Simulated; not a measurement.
# Hf2Hg4, PBE: a self-consistent calculation at fixed positions

Program: an electronic-structure code (development build), plane waves with its own PAW datasets. The cell is a known structure type with other elements put in, at an estimated volume. It was generated, and needn't be a real material.

## Input

Lengths are in Å, energies in eV and positions fractional. Keys for the starting density, mixing and convergence are left out.

```yaml
crystal:
  lattice:
    - [0.0, 4.102801, 4.102801]
    - [4.102801, 0.0, 4.102801]
    - [4.102801, 4.102801, 0.0]
  atoms:
    - { symbol: Hf, position: [0.0, 0.0, 0.0] }
    - { symbol: Hf, position: [0.25, 0.25, 0.25] }
    - { symbol: Hg, position: [0.625, 0.625, 0.625] }
    - { symbol: Hg, position: [0.125, 0.625, 0.625] }
    - { symbol: Hg, position: [0.625, 0.625, 0.125] }
    - { symbol: Hg, position: [0.625, 0.125, 0.625] }
kpoints:
  mp_grid: { grid: [4, 4, 4], shift: [0.0, 0.0, 0.0] }
magnetization:
  spin_polarized: false
scf:
  occupations: { method: gaussian, width: 0.1253 }
  lower_state_search: "off"
hamiltonian:
  pseudopotentials: { kind: paw }
  xc: pbe
basis:
  ecutwfc: 420
```

## Result

- Free energy: -86694.6522 eV per cell, -14449.1087 eV per atom (its zero depends on the PAW datasets)
- Energy extrapolated to zero smearing: -86694.6220 eV per cell
- Valence electrons: 132
- k-points at the start of the run: 8
- Spin: not polarised

Electrons near each atom are the smooth valence density's integral over a sphere (radii in Å: Hf 1.40, Hg 1.40). The spheres may overlap, only waves up to 11 Å⁻¹ are summed, and the values aren't ionic charges.

| Atom | Electrons |
|---|---|
| Hf 1 | 23.61 |
| Hf 2 | 23.61 |
| Hg 3 | 18.66 |
| Hg 4 | 18.66 |
| Hg 5 | 18.66 |
| Hg 6 | 18.66 |

Long-wave Fourier components of the smooth valence density, as its integral over the cell times exp(-iG·r), in electrons:

| h k l | d, Å | Re | Im |
|---|---|---|---|
| 0 0 1 | 4.737 | -1.49 | 1.49 |
| 0 1 0 | 4.737 | -1.49 | 1.49 |
| 1 0 0 | 4.737 | -1.49 | 1.49 |
| 1 1 1 | 4.737 | -1.49 | -1.49 |
| 0 1 -1 | 2.901 | 33.6 | 0.00 |
| 1 0 -1 | 2.901 | 33.6 | 0.00 |
| 1 1 2 | 2.901 | 33.6 | 0.00 |
| 1 2 1 | 2.901 | 33.6 | 0.00 |
| 1 -1 0 | 2.901 | 33.6 | 0.00 |
| 2 1 1 | 2.901 | 33.6 | 0.00 |
| 0 1 2 | 2.474 | 29.5 | 29.5 |
| 0 2 1 | 2.474 | 29.5 | 29.5 |
| 1 0 2 | 2.474 | 29.5 | 29.5 |
| 1 1 -1 | 2.474 | 29.5 | -29.5 |

This state isn't known to be the ground state.
